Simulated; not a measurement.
# Se4Si2, r2SCAN: a self-consistent calculation at fixed positions

Program: an electronic-structure code (development build), plane waves with its own PAW datasets. The cell is a known structure type with other elements put in, then strained and with its atoms displaced. It was generated, and needn't be a real material.

## Input

Lengths are in Å, energies in eV and positions fractional. Keys for the starting density, mixing and convergence are left out.

```yaml
crystal:
  lattice:
    - [-0.007723, 5.786396, 0.005916]
    - [5.776469, -0.007723, -0.003447]
    - [2.887145, 2.884579, -4.660183]
  atoms:
    - { symbol: Se, position: [0.374242, 0.340068, 0.750861] }
    - { symbol: Se, position: [0.649025, 0.132713, 0.267193] }
    - { symbol: Se, position: [0.848363, 0.875159, 0.781057] }
    - { symbol: Se, position: [0.093381, 0.640953, 0.23983] }
    - { symbol: Si, position: [0.022706, 0.995881, 0.004763] }
    - { symbol: Si, position: [0.777134, 0.269637, 0.448141] }
kpoints:
  mp_grid: { grid: [4, 4, 4], shift: [0.5, 0.0, 0.0] }
magnetization:
  spin_polarized: false
scf:
  occupations: { method: fermi_dirac, width: 0.0349 }
  lower_state_search: "off"
hamiltonian:
  pseudopotentials: { kind: paw }
  xc: r2scan
basis:
  ecutwfc: 500
```

## Result

- Free energy: -23192.2286 eV per cell, -3865.3714 eV per atom (its zero depends on the PAW datasets)
- Energy extrapolated to zero smearing: -23192.2286 eV per cell
- Valence electrons: 72
- k-points at the start of the run: 32
- Spin: not polarised

Electrons near each atom are the smooth valence density's integral over a sphere (radii in Å: Se 1.40, Si 1.40). The spheres may overlap, only waves up to 11 Å⁻¹ are summed, and the values aren't ionic charges.

| Atom | Electrons |
|---|---|
| Se 1 | 15.20 |
| Se 2 | 15.32 |
| Se 3 | 15.03 |
| Se 4 | 15.39 |
| Si 5 | 3.92 |
| Si 6 | 3.96 |

Long-wave Fourier components of the smooth valence density, as the integral over the cell of the density times exp(-iG·r), in electrons:

| h k l | d, Å | Re | Im |
|---|---|---|---|
| 1 0 0 | 4.921 | 4.24 | 6.77 |
| 0 1 1 | 4.913 | 4.65 | 7.48 |
| 1 0 1 | 4.912 | 7.86 | -7.32 |
| 0 1 0 | 4.908 | 4.93 | -3.61 |
| 0 0 1 | 4.661 | 2.20 | -0.81 |
| 1 -1 0 | 4.093 | 0.12 | -3.27 |
| 1 1 1 | 4.083 | -0.51 | -4.59 |
| 1 -1 -1 | 3.079 | 6.36 | -43.6 |
| 1 -1 1 | 3.072 | 3.14 | 43.1 |
| 1 1 0 | 3.072 | -1.06 | 43.2 |
| 1 1 2 | 3.070 | -0.13 | -42.3 |
| 2 0 1 | 2.893 | -38.6 | -2.27 |
| 0 2 1 | 2.888 | -39.3 | 1.40 |
| 1 0 -1 | 2.740 | 0.83 | 3.53 |

This state isn't known to be the ground state.
